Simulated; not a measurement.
# Ge4H4Sr2, a composed functional: a self-consistent calculation at fixed positions

Program: an electronic-structure code (development build), plane waves with its own PAW datasets. The cell is disordered. It was generated, and needn't be a real material.

## Input

Lengths are in Å, energies in eV and positions fractional. Keys for the starting density, mixing and convergence are left out.

```yaml
crystal:
  lattice:
    - [5.441134, 0.170904, 1.430899]
    - [-0.388785, 5.600525, -0.853733]
    - [-0.196347, -0.38298, 5.33224]
  atoms:
    - { symbol: Ge, position: [0.592161, 0.770759, 0.969802] }
    - { symbol: Ge, position: [0.403892, 0.186149, 0.178684] }
    - { symbol: Ge, position: [0.469654, 0.553124, 0.537834] }
    - { symbol: Ge, position: [0.770974, 0.3591, 0.726804] }
    - { symbol: H, position: [0.246541, 0.86705, 0.070014] }
    - { symbol: H, position: [0.686345, 0.934497, 0.304612] }
    - { symbol: H, position: [0.755167, 0.180471, 0.011326] }
    - { symbol: H, position: [0.894676, 0.901153, 0.092551] }
    - { symbol: Sr, position: [0.178773, 0.016343, 0.688773] }
    - { symbol: Sr, position: [0.993305, 0.527218, 0.215596] }
kpoints:
  mp_grid: { grid: [4, 3, 4], shift: [0.0, 0.5, 0.0] }
magnetization:
  spin_polarized: false
scf:
  occupations: { method: fermi_dirac }
  lower_state_search: "off"
hamiltonian:
  pseudopotentials: { kind: paw }
  xc: { exchange: { rpw86: 0.12, rpbe: 0.88 }, correlation: lyp }
basis:
  ecutwfc: 420
```

## Result

- Free energy: -24382.7355 eV per cell, -2438.2735 eV per atom (its zero depends on the PAW datasets)
- Energy extrapolated to zero smearing: -24382.6711 eV per cell
- Valence electrons: 80
- k-points at the start of the run: 26
- Spin: not polarised

Electrons near each atom are the smooth valence density's integral over a sphere (radii in Å: Ge 1.40, H 0.66, Sr 1.40). The spheres may overlap, only waves up to 11 Å⁻¹ are summed, and the values aren't ionic charges.

| Atom | Electrons |
|---|---|
| Ge 1 | 12.98 |
| Ge 2 | 13.00 |
| Ge 3 | 13.02 |
| Ge 4 | 12.96 |
| H 5 | 0.66 |
| H 6 | 0.57 |
| H 7 | 0.64 |
| H 8 | 0.62 |
| Sr 9 | 8.13 |
| Sr 10 | 8.14 |

Long-wave Fourier components of the smooth valence density, as its integral over the cell times exp(-iG·r), in electrons:

| h k l | d, Å | Re | Im |
|---|---|---|---|
| 0 1 0 | 5.540 | -10.5 | -3.42 |
| 1 0 0 | 5.494 | -19.7 | 4.50 |
| 0 0 1 | 5.110 | 4.56 | 4.08 |
| 0 1 -1 | 4.217 | 13.6 | 7.51 |
| 1 0 1 | 4.195 | -12.8 | 7.88 |
| 1 -1 0 | 3.958 | 3.95 | -6.94 |
| 1 1 0 | 3.846 | -0.89 | -15.7 |
| 1 -1 1 | 3.704 | -8.19 | 1.63 |
| 0 1 1 | 3.419 | 10.3 | 0.94 |
| 1 0 -1 | 3.409 | 9.35 | 3.53 |
| 1 1 -1 | 3.074 | -39.4 | -21.9 |
| 1 1 1 | 3.072 | -1.42 | 20.8 |
| 0 2 0 | 2.770 | -1.69 | -2.01 |
| 1 -1 -1 | 2.759 | -0.77 | 2.06 |

This state isn't known to be the ground state.
